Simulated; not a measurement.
# Ru2In4, a composed functional: a self-consistent calculation at fixed positions

Program: an electronic-structure code (development build), plane waves with its own PAW datasets. The cell is a known structure type with other elements put in, then strained and with its atoms displaced. It was generated, and needn't be a real material.

## Input

Lengths are in Å, energies in eV and positions fractional. Keys for the starting density, mixing and convergence are left out.

```yaml
crystal:
  lattice:
    - [-0.050359, -0.065411, 5.420433]
    - [3.235286, -3.265975, 2.719442]
    - [3.273519, 3.253849, -2.781176]
  atoms:
    - { symbol: Ru, position: [0.258749, 0.989301, 0.003884] }
    - { symbol: Ru, position: [0.75123, 0.009789, 0.003554] }
    - { symbol: In, position: [0.669083, 0.505338, 0.834206] }
    - { symbol: In, position: [0.153556, 0.185095, 0.501762] }
    - { symbol: In, position: [0.331854, 0.498048, 0.180212] }
    - { symbol: In, position: [0.837265, 0.808707, 0.503852] }
kpoints:
  mp_grid: { grid: [3, 2, 2], shift: [0, 0, 0] }
magnetization:
  spin_polarized: false
scf:
  occupations: { method: fermi_dirac, width: 0.0754 }
hamiltonian:
  pseudopotentials: { kind: paw }
  xc: { exchange: pbesol, correlation: pbesol, exx: { coeff: 0.376 } }
basis:
  ecutwfc: 420
```

## Result

The hybrid ran on the mesh above. Its free energy and density were then corrected to a 5×4×4 mesh, by adding the change that a PBEsol run showed between the two meshes.

- Free energy: -33933.4878 eV per cell, -5655.5813 eV per atom (its zero depends on the PAW datasets)
- Valence electrons: 84
- k-points at the start of the run: 8
- Spin: not polarised

Electrons near each atom are the smooth valence density's integral over a sphere (radii in Å: Ru 1.40, In 1.40). The spheres may overlap, only waves up to 11 Å⁻¹ are summed, and the values aren't ionic charges.

| Atom | Electrons |
|---|---|
| Ru 1 | 15.27 |
| Ru 2 | 15.27 |
| In 3 | 11.58 |
| In 4 | 11.57 |
| In 5 | 11.56 |
| In 6 | 11.57 |

Long-wave Fourier components of the smooth valence density, as its integral over the cell times exp(-iG·r), in electrons:

| h k l | d, Å | Re | Im |
|---|---|---|---|
| 0 1 0 | 4.592 | 13.1 | 0.43 |
| 0 0 1 | 4.573 | 14.9 | -0.67 |
| 1 0 -1 | 4.203 | -0.48 | -0.04 |
| 1 1 -1 | 4.201 | 1.23 | 0.38 |
| 1 1 0 | 4.126 | -0.90 | -0.67 |
| 1 0 0 | 4.100 | 0.49 | 0.35 |
| 0 1 1 | 3.254 | 6.67 | 0.00 |
| 0 1 -1 | 3.227 | 7.52 | 0.08 |
| 2 1 -1 | 2.709 | 9.91 | 2.36 |
| 1 0 -2 | 2.587 | 19.6 | 1.59 |
| 1 1 -2 | 2.580 | -19.8 | -1.62 |
| 1 -1 -1 | 2.570 | -21.0 | -0.69 |
| 1 2 -1 | 2.568 | 21.9 | 1.23 |
| 1 2 0 | 2.558 | -16.7 | -0.76 |

This state isn't known to be the ground state.
